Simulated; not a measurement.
# B2Fe4, r2SCAN: a self-consistent calculation at fixed positions

Program: an electronic-structure code (development build), plane waves with its own PAW datasets. The cell is strained, with displaced atoms. It was generated, and needn't be a real material.

## Input

Lengths are in Å, energies in eV and positions fractional. Keys for the starting density, mixing and convergence are left out.

```yaml
crystal:
  lattice:
    - [-2.587715, 2.503277, 2.108413]
    - [2.542686, -2.568163, 2.132288]
    - [2.549651, 2.530099, -2.186432]
  atoms:
    - { symbol: B, position: [0.200674, 0.199321, 0.946582] }
    - { symbol: B, position: [0.782296, 0.774032, 0.044233] }
    - { symbol: Fe, position: [0.639596, 0.176561, 0.799016] }
    - { symbol: Fe, position: [0.215777, 0.440533, 0.588719] }
    - { symbol: Fe, position: [0.326372, 0.779966, 0.120898] }
    - { symbol: Fe, position: [0.816977, 0.667615, 0.468956] }
kpoints:
  mp_grid: { grid: [6, 6, 5], shift: [0.5, 0.5, 0.5] }
magnetization:
  spin_polarized: false
scf:
  occupations: { method: methfessel_paxton, width: 0.0274 }
  lower_state_search: "off"
hamiltonian:
  pseudopotentials: { kind: paw }
  xc: r2scan
basis:
  ecutwfc: 500
```

## Result

- Free energy: -18253.8863 eV per cell, -3042.3144 eV per atom (its zero depends on the PAW datasets)
- Energy extrapolated to zero smearing: -18253.8863 eV per cell
- Valence electrons: 70
- k-points at the start of the run: 90
- Spin: not polarised

Electrons near each atom are the smooth valence density's integral over a sphere (radii in Å: B 1.15, Fe 1.40). The spheres may overlap, only waves up to 11 Å⁻¹ are summed, and the values aren't ionic charges.

| Atom | Electrons |
|---|---|
| B 1 | 3.23 |
| B 2 | 3.26 |
| Fe 3 | 16.40 |
| Fe 4 | 16.68 |
| Fe 5 | 16.71 |
| Fe 6 | 16.56 |

Long-wave Fourier components of the smooth valence density, as its integral over the cell times exp(-iG·r), in electrons:

| h k l | d, Å | Re | Im |
|---|---|---|---|
| 1 -1 0 | 3.607 | -11.4 | 2.89 |
| 0 0 1 | 3.551 | -6.74 | 7.62 |
| 1 0 -1 | 3.292 | -5.79 | -2.65 |
| 0 1 -1 | 3.292 | -4.47 | -0.03 |
| 0 1 0 | 3.223 | -8.80 | 7.16 |
| 1 0 0 | 3.193 | -4.96 | -2.12 |
| 1 -1 -1 | 2.546 | -12.9 | 3.94 |
| 1 -1 1 | 2.516 | -18.3 | -2.06 |
| 1 1 -1 | 2.119 | 33.2 | -4.86 |
| 1 0 -2 | 2.020 | 29.4 | -2.64 |
| 2 -1 -1 | 2.016 | -18.0 | -4.58 |
| 1 -2 1 | 2.016 | 29.0 | 7.62 |
| 0 1 -2 | 2.013 | -17.7 | 5.92 |
| 1 -2 0 | 2.007 | -13.4 | -8.14 |

This state isn't known to be the ground state.
